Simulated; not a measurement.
# TbN6Ba2Nb, r2SCAN: a self-consistent calculation at fixed positions

Program: an electronic-structure code (development build), plane waves with its own PAW datasets. The cell is a known structure type with other elements put in, at an estimated volume. It was generated, and needn't be a real material.

## Input

Lengths are in Å, energies in eV and positions fractional. Keys for the starting density, mixing and convergence are left out.

```yaml
crystal:
  lattice:
    - [0.0, 4.24934185, 4.24934185]
    - [4.24934185, 0.0, 4.24934185]
    - [4.24934185, 4.24934185, 0.0]
  atoms:
    - { symbol: Tb, position: [0.0, 0.0, 0.0] }
    - { symbol: "N", position: [0.7335, 0.2665, 0.2665] }
    - { symbol: "N", position: [0.2665, 0.7335, 0.2665] }
    - { symbol: "N", position: [0.2665, 0.7335, 0.7335] }
    - { symbol: "N", position: [0.7335, 0.2665, 0.7335] }
    - { symbol: "N", position: [0.2665, 0.2665, 0.7335] }
    - { symbol: "N", position: [0.7335, 0.7335, 0.2665] }
    - { symbol: Ba, position: [0.25, 0.25, 0.25] }
    - { symbol: Ba, position: [0.75, 0.75, 0.75] }
    - { symbol: Nb, position: [0.5, 0.5, 0.5] }
kpoints:
  mp_grid: { grid: [4, 4, 4], shift: [0.0, 0.0, 0.0] }
magnetization:
  spin_polarized: false
scf:
  occupations: { method: fermi_dirac }
  lower_state_search: standard
hamiltonian:
  pseudopotentials: { kind: paw }
  xc: r2scan
basis:
  ecutwfc: 500
```

## Result

- Free energy: -28755.8086 eV per cell, -2875.5809 eV per atom (its zero depends on the PAW datasets)
- Energy extrapolated to zero smearing: -28755.6869 eV per cell
- Valence electrons: 82
- k-points at the start of the run: 8
- Spin: not polarised

Electrons near each atom are the smooth valence density's integral over a sphere (radii in Å: Tb 1.40, N 1.02, Ba 1.40, Nb 1.40). The spheres may overlap, only waves up to 11 Å⁻¹ are summed, and the values aren't ionic charges.

| Atom | Electrons |
|---|---|
| Tb 1 | 17.22 |
| N 2 | 4.76 |
| N 3 | 4.76 |
| N 4 | 4.76 |
| N 5 | 4.76 |
| N 6 | 4.76 |
| N 7 | 4.76 |
| Ba 8 | 7.40 |
| Ba 9 | 7.40 |
| Nb 10 | 12.41 |

Long-wave Fourier components of the smooth valence density, as its integral over the cell times exp(-iG·r), in electrons:

| h k l | d, Å | Re | Im |
|---|---|---|---|
| 0 0 1 | 4.907 | 2.76 | 0.00 |
| 0 1 0 | 4.907 | 2.76 | 0.00 |
| 1 0 0 | 4.907 | 2.76 | 0.00 |
| 1 1 1 | 4.907 | 2.76 | 0.00 |
| 0 1 1 | 4.249 | 20.8 | 0.00 |
| 1 0 1 | 4.249 | 20.8 | 0.00 |
| 1 1 0 | 4.249 | 20.8 | 0.00 |
| 0 1 -1 | 3.005 | 18.6 | 0.00 |
| 1 0 -1 | 3.005 | 18.6 | 0.00 |
| 1 1 2 | 3.005 | 18.6 | 0.00 |
| 1 2 1 | 3.005 | 18.6 | 0.00 |
| 1 -1 0 | 3.005 | 18.6 | 0.00 |
| 2 1 1 | 3.005 | 18.6 | 0.00 |
| 0 1 2 | 2.562 | 5.16 | 0.00 |

This state isn't known to be the ground state.
